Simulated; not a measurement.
# Se6, BLYP: a self-consistent calculation at fixed positions

Program: an electronic-structure code (development build), plane waves with its own PAW datasets. The cell is a known structure type with other elements put in, at an estimated volume. It was generated, and needn't be a real material.

## Input

Lengths are in Å, energies in eV and positions fractional. Keys for the starting density, mixing and convergence are left out.

```yaml
crystal:
  lattice:
    - [5.839466, 3.37142, 1.540209]
    - [-5.839466, 3.37142, 1.540209]
    - [0.0, -6.742839, 1.540209]
  atoms:
    - { symbol: Se, position: [0.2509, 0.1483, 0.9173] }
    - { symbol: Se, position: [0.9173, 0.2509, 0.1483] }
    - { symbol: Se, position: [0.1483, 0.9173, 0.2509] }
    - { symbol: Se, position: [0.7491, 0.8517, 0.0827] }
    - { symbol: Se, position: [0.0827, 0.7491, 0.8517] }
    - { symbol: Se, position: [0.8517, 0.0827, 0.7491] }
kpoints:
  mp_grid: { grid: [4, 4, 4], shift: [0.5, 0.5, 0.5] }
magnetization:
  spin_polarized: false
scf:
  occupations: { method: gaussian, width: 0.0128 }
  lower_state_search: "off"
hamiltonian:
  pseudopotentials: { kind: paw }
  xc: blyp
basis:
  ecutwfc: 420
```

## Result

- Free energy: -32879.2990 eV per cell, -5479.8832 eV per atom (its zero depends on the PAW datasets)
- Energy extrapolated to zero smearing: -32879.2990 eV per cell
- Valence electrons: 96
- k-points at the start of the run: 12
- Spin: not polarised

Electrons near each atom are the smooth valence density's integral over a sphere (radii in Å: Se 1.40). The spheres may overlap, only waves up to 11 Å⁻¹ are summed, and the values aren't ionic charges.

| Atom | Electrons |
|---|---|
| Se 1 | 15.22 |
| Se 2 | 15.22 |
| Se 3 | 15.22 |
| Se 4 | 15.22 |
| Se 5 | 15.22 |
| Se 6 | 15.22 |

Long-wave Fourier components of the smooth valence density, as its integral over the cell times exp(-iG·r), in electrons:

| h k l | d, Å | Re | Im |
|---|---|---|---|
| 1 -1 0 | 5.840 | 11.9 | 0.00 |
| 0 1 -1 | 5.840 | 11.9 | 0.00 |
| 1 0 -1 | 5.840 | 11.9 | 0.00 |
| 0 0 1 | 4.203 | 37.3 | 0.00 |
| 0 1 0 | 4.203 | 37.3 | 0.00 |
| 1 0 0 | 4.203 | 37.3 | 0.00 |
| 1 1 -1 | 3.411 | 8.97 | 0.00 |
| 1 -1 1 | 3.411 | 8.97 | 0.00 |
| 1 -1 -1 | 3.411 | 8.97 | 0.00 |
| 1 -2 1 | 3.371 | -26.6 | 0.00 |
| 2 -1 -1 | 3.371 | -26.6 | 0.00 |
| 1 1 -2 | 3.371 | -26.6 | 0.00 |
| 1 -2 0 | 2.945 | -6.28 | 0.00 |
| 2 -1 0 | 2.945 | -47.1 | 0.00 |

This state isn't known to be the ground state.
